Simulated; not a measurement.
# Sn4S3, r2SCAN: a self-consistent calculation at fixed positions

Program: an electronic-structure code (development build), plane waves with its own PAW datasets. The cell is a known structure type with other elements put in, at an estimated volume. It was generated, and needn't be a real material.

## Input

Lengths are in Å, energies in eV and positions fractional. Keys for the starting density, mixing and convergence are left out.

```yaml
crystal:
  lattice:
    - [1.979164, 3.428007, 0.0]
    - [-1.979164, 3.428007, 0.0]
    - [0.0, -2.285338, 12.459985]
  atoms:
    - { symbol: Sn, position: [0.142, 0.142, 0.426] }
    - { symbol: Sn, position: [0.858, 0.858, 0.574] }
    - { symbol: Sn, position: [0.287, 0.287, 0.861] }
    - { symbol: Sn, position: [0.713, 0.713, 0.139] }
    - { symbol: S, position: [0.0, 0.0, 0.0] }
    - { symbol: S, position: [0.426, 0.426, 0.278] }
    - { symbol: S, position: [0.574, 0.574, 0.722] }
kpoints:
  mp_grid: { grid: [5, 5, 2], shift: [0.0, 0.0, 0.0] }
magnetization:
  spin_polarized: false
scf:
  occupations: { method: fermi_dirac }
  lower_state_search: "off"
hamiltonian:
  pseudopotentials: { kind: paw }
  xc: r2scan
basis:
  ecutwfc: 500
```

## Result

- Free energy: -26873.1807 eV per cell, -3839.0258 eV per atom (its zero depends on the PAW datasets)
- Energy extrapolated to zero smearing: -26873.1199 eV per cell
- Valence electrons: 74
- k-points at the start of the run: 18
- Spin: not polarised

Electrons near each atom are the smooth valence density's integral over a sphere (radii in Å: Sn 1.40, S 1.32). The spheres may overlap, only waves up to 11 Å⁻¹ are summed, and the values aren't ionic charges.

| Atom | Electrons |
|---|---|
| Sn 1 | 12.15 |
| Sn 2 | 12.15 |
| Sn 3 | 12.03 |
| Sn 4 | 12.03 |
| S 5 | 5.28 |
| S 6 | 5.23 |
| S 7 | 5.23 |

Long-wave Fourier components of the smooth valence density, as its integral over the cell times exp(-iG·r), in electrons:

| h k l | d, Å | Re | Im |
|---|---|---|---|
| 0 0 1 | 12.460 | -3.07 | 0.00 |
| 0 0 2 | 6.230 | 5.83 | 0.00 |
| 0 0 3 | 4.153 | -13.3 | 0.00 |
| 1 0 0 | 3.414 | 4.63 | 0.00 |
| 1 1 -1 | 3.414 | 4.62 | 0.00 |
| 0 1 0 | 3.414 | 4.63 | 0.00 |
| 1 0 -1 | 3.372 | -12.8 | 0.00 |
| 1 1 0 | 3.372 | -12.8 | 0.00 |
| 0 1 -1 | 3.372 | -12.8 | 0.00 |
| 1 0 1 | 3.218 | -4.08 | 0.00 |
| 1 1 -2 | 3.218 | -4.09 | 0.00 |
| 0 1 1 | 3.218 | -4.08 | 0.00 |
| 1 0 -2 | 3.116 | -12.8 | 0.00 |
| 1 1 1 | 3.116 | -12.8 | 0.00 |

This state isn't known to be the ground state.
